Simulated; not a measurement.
# Pr2Cr2O8, PBE: a self-consistent calculation at fixed positions

Program: an electronic-structure code (development build), plane waves with its own PAW datasets. The cell is a slab in vacuum. It was generated, and needn't be a real material.

## Input

Lengths are in Å, energies in eV and positions fractional. Keys for the starting density, mixing and convergence are left out.

```yaml
crystal:
  lattice:
    - [6.205842, 0.0, 0.0]
    - [-1.71725, 5.853714, 0.0]
    - [0.0, 0.0, 17.821463]
  atoms:
    - { symbol: Pr, position: [0.055306, 0.943736, 0.036123] }
    - { symbol: Pr, position: [0.885232, 0.126413, 0.237314] }
    - { symbol: Cr, position: [0.270126, 0.719993, 0.171088] }
    - { symbol: Cr, position: [0.65456, 0.33489, 0.103391] }
    - { symbol: O, position: [0.099308, 0.905387, 0.172102] }
    - { symbol: O, position: [0.409614, 0.225858, 0.057174] }
    - { symbol: O, position: [0.298203, 0.702807, 0.075858] }
    - { symbol: O, position: [0.767716, 0.598653, 0.056575] }
    - { symbol: O, position: [0.838289, 0.168191, 0.097841] }
    - { symbol: O, position: [0.164939, 0.470435, 0.216994] }
    - { symbol: O, position: [0.625068, 0.368388, 0.19672] }
    - { symbol: O, position: [0.535264, 0.847828, 0.21559] }
kpoints:
  mp_grid: { grid: [3, 3, 1], shift: [0.5, 0.0, 0.0] }
magnetization:
  spin_polarized: false
scf:
  occupations: { method: fermi_dirac }
  lower_state_search: "off"
hamiltonian:
  pseudopotentials: { kind: paw }
  xc: pbe
basis:
  ecutwfc: 420
```

## Result

- Free energy: -25169.4137 eV per cell, -2097.4511 eV per atom (its zero depends on the PAW datasets)
- Energy extrapolated to zero smearing: -25168.8153 eV per cell
- Valence electrons: 102
- k-points at the start of the run: 5
- Spin: not polarised

Electrons near each atom are the smooth valence density's integral over a sphere (radii in Å: Pr 1.40, Cr 1.40, O 0.95). The spheres may overlap, only waves up to 11 Å⁻¹ are summed, and the values aren't ionic charges.

| Atom | Electrons |
|---|---|
| Pr 1 | 10.38 |
| Pr 2 | 10.38 |
| Cr 3 | 15.56 |
| Cr 4 | 15.76 |
| O 5 | 5.67 |
| O 6 | 5.66 |
| O 7 | 5.61 |
| O 8 | 5.60 |
| O 9 | 5.68 |
| O 10 | 5.68 |
| O 11 | 5.61 |
| O 12 | 5.59 |

Long-wave Fourier components of the smooth valence density, as its integral over the cell times exp(-iG·r), in electrons:

| h k l | d, Å | Re | Im |
|---|---|---|---|
| 0 0 1 | 17.822 | 59.6 | -68.9 |
| 0 0 2 | 8.911 | -9.09 | -62.3 |
| 1 0 0 | 5.955 | 3.11 | 0.17 |
| 0 0 3 | 5.941 | -23.8 | -15.2 |
| 0 1 0 | 5.854 | 3.34 | -1.26 |
| 1 0 1 | 5.648 | 0.15 | -0.77 |
| 1 0 -1 | 5.648 | 1.01 | 1.18 |
| 0 1 1 | 5.561 | 0.43 | -1.32 |
| 0 1 -1 | 5.561 | 1.80 | 0.46 |
| 1 0 2 | 4.951 | -0.82 | 6.20 |
| 1 0 -2 | 4.951 | 0.47 | -0.87 |
| 1 -1 0 | 4.925 | -13.1 | -6.02 |
| 0 1 2 | 4.893 | 0.56 | 1.32 |
| 0 1 -2 | 4.893 | 0.50 | -4.74 |

This state isn't known to be the ground state.
